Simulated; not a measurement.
# H6Sn2, r2SCAN: a self-consistent calculation at fixed positions

Program: an electronic-structure code (development build), plane waves with its own PAW datasets. The cell is a known structure type with other elements put in, at an estimated volume. It was generated, and needn't be a real material.

## Input

Lengths are in Å, energies in eV and positions fractional. Keys for the starting density, mixing and convergence are left out.

```yaml
crystal:
  lattice:
    - [4.406666, 0.0, 0.0]
    - [0.0, 4.406666, 0.0]
    - [0.0, 0.0, 4.406666]
  atoms:
    - { symbol: H, position: [0.25, 0.0, 0.5] }
    - { symbol: H, position: [0.5, 0.75, 0.0] }
    - { symbol: H, position: [0.75, 0.0, 0.5] }
    - { symbol: H, position: [0.5, 0.25, 0.0] }
    - { symbol: H, position: [0.0, 0.5, 0.75] }
    - { symbol: H, position: [0.0, 0.5, 0.25] }
    - { symbol: Sn, position: [0.0, 0.0, 0.0] }
    - { symbol: Sn, position: [0.5, 0.5, 0.5] }
kpoints:
  mp_grid: { grid: [4, 4, 4], shift: [0.5, 0.5, 0.5] }
magnetization:
  spin_polarized: false
scf:
  occupations: { method: fermi_dirac }
  lower_state_search: "off"
hamiltonian:
  pseudopotentials: { kind: paw }
  xc: r2scan
basis:
  ecutwfc: 500
```

## Result

- Free energy: -12166.3572 eV per cell, -1520.7947 eV per atom (its zero depends on the PAW datasets)
- Energy extrapolated to zero smearing: -12166.3152 eV per cell
- Valence electrons: 34
- k-points at the start of the run: 4
- Spin: not polarised

Electrons near each atom are the smooth valence density's integral over a sphere (radii in Å: H 0.66, Sn 1.40). The spheres may overlap, only waves up to 11 Å⁻¹ are summed, and the values aren't ionic charges.

| Atom | Electrons |
|---|---|
| H 1 | 0.55 |
| H 2 | 0.55 |
| H 3 | 0.55 |
| H 4 | 0.55 |
| H 5 | 0.55 |
| H 6 | 0.55 |
| Sn 7 | 11.90 |
| Sn 8 | 11.90 |

Long-wave Fourier components of the smooth valence density, as its integral over the cell times exp(-iG·r), in electrons:

| h k l | d, Å | Re | Im |
|---|---|---|---|
| 0 1 1 | 3.116 | 15.2 | 0.00 |
| 0 1 -1 | 3.116 | 15.2 | 0.00 |
| 1 0 1 | 3.116 | 15.2 | 0.00 |
| 1 0 -1 | 3.116 | 15.2 | 0.00 |
| 1 1 0 | 3.116 | 15.2 | 0.00 |
| 1 -1 0 | 3.116 | 15.2 | 0.00 |
| 0 0 2 | 2.203 | 12.9 | 0.00 |
| 0 2 0 | 2.203 | 12.9 | 0.00 |
| 2 0 0 | 2.203 | 12.9 | 0.00 |
| 0 1 2 | 1.971 | 1.56 | 0.00 |
| 0 1 -2 | 1.971 | 1.56 | 0.00 |
| 0 2 1 | 1.971 | -1.56 | 0.00 |
| 0 2 -1 | 1.971 | -1.56 | 0.00 |
| 1 0 2 | 1.971 | -1.56 | 0.00 |

This state isn't known to be the ground state.
